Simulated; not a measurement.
# CH4, PBEsol: a self-consistent calculation at fixed positions

Program: an electronic-structure code (development build), plane waves with its own PAW datasets. The system is an isolated atom, molecule or cluster in a periodic box.

## Input

Lengths are in Å, energies in eV and positions fractional. Keys for the starting density, mixing and convergence are left out.

```yaml
crystal:
  lattice:
    - [13.492762, 0.0, 0.0]
    - [0.0, 13.604519, 0.0]
    - [0.0, 0.0, 13.42097]
  atoms:
    - { symbol: C, position: [0.518183818, 0.497956156, 0.473098601] }
    - { symbol: H, position: [0.559827412, 0.563443297, 0.465157266] }
    - { symbol: H, position: [0.555160037, 0.436556703, 0.44252716] }
    - { symbol: H, position: [0.513627045, 0.477618015, 0.55747284] }
    - { symbol: H, position: [0.440172588, 0.505311426, 0.448124828] }
kpoints:
  mp_grid: { grid: [1, 1, 1], shift: [0.0, 0.0, 0.0] }
magnetization:
  spin_polarized: false
scf:
  occupations: { method: fermi_dirac }
  lower_state_search: "off"
hamiltonian:
  pseudopotentials: { kind: paw }
  xc: pbesol
basis:
  ecutwfc: 420
```

## Result

- Free energy: -310.2407 eV per cell, -62.0481 eV per atom (its zero depends on the PAW datasets)
- Energy extrapolated to zero smearing: -310.2407 eV per cell
- Valence electrons: 8
- k-points at the start of the run: 1
- Spin: not polarised

Electrons near each atom are the smooth valence density's integral over a sphere (radii in Å: C 1.06, H 0.66). The spheres may overlap, only waves up to 11 Å⁻¹ are summed, and the values aren't ionic charges.

| Atom | Electrons |
|---|---|
| C 1 | 4.57 |
| H 2 | 0.90 |
| H 3 | 0.91 |
| H 4 | 0.78 |
| H 5 | 0.84 |

Long-wave Fourier components of the smooth valence density, as its integral over the cell times exp(-iG·r), in electrons:

| h k l | d, Å | Re | Im |
|---|---|---|---|
| 0 1 0 | 13.604 | -7.66 | -0.15 |
| 1 0 0 | 13.493 | -7.59 | 0.86 |
| 0 0 1 | 13.421 | -7.55 | -1.18 |
| 1 1 0 | 9.580 | 7.29 | -0.64 |
| 1 -1 0 | 9.580 | 7.25 | -0.94 |
| 0 1 1 | 9.554 | 7.22 | 1.24 |
| 0 1 -1 | 9.554 | 7.23 | -0.99 |
| 1 0 1 | 9.515 | 7.29 | 0.28 |
| 1 0 -1 | 9.515 | 7.04 | -1.91 |
| 1 1 1 | 7.797 | -6.98 | -0.43 |
| 1 1 -1 | 7.797 | -6.77 | 1.68 |
| 1 -1 1 | 7.797 | -6.96 | -0.15 |
| 1 -1 -1 | 7.797 | -6.74 | 1.91 |
| 0 2 0 | 6.802 | 6.71 | 0.28 |

This state isn't known to be the ground state.
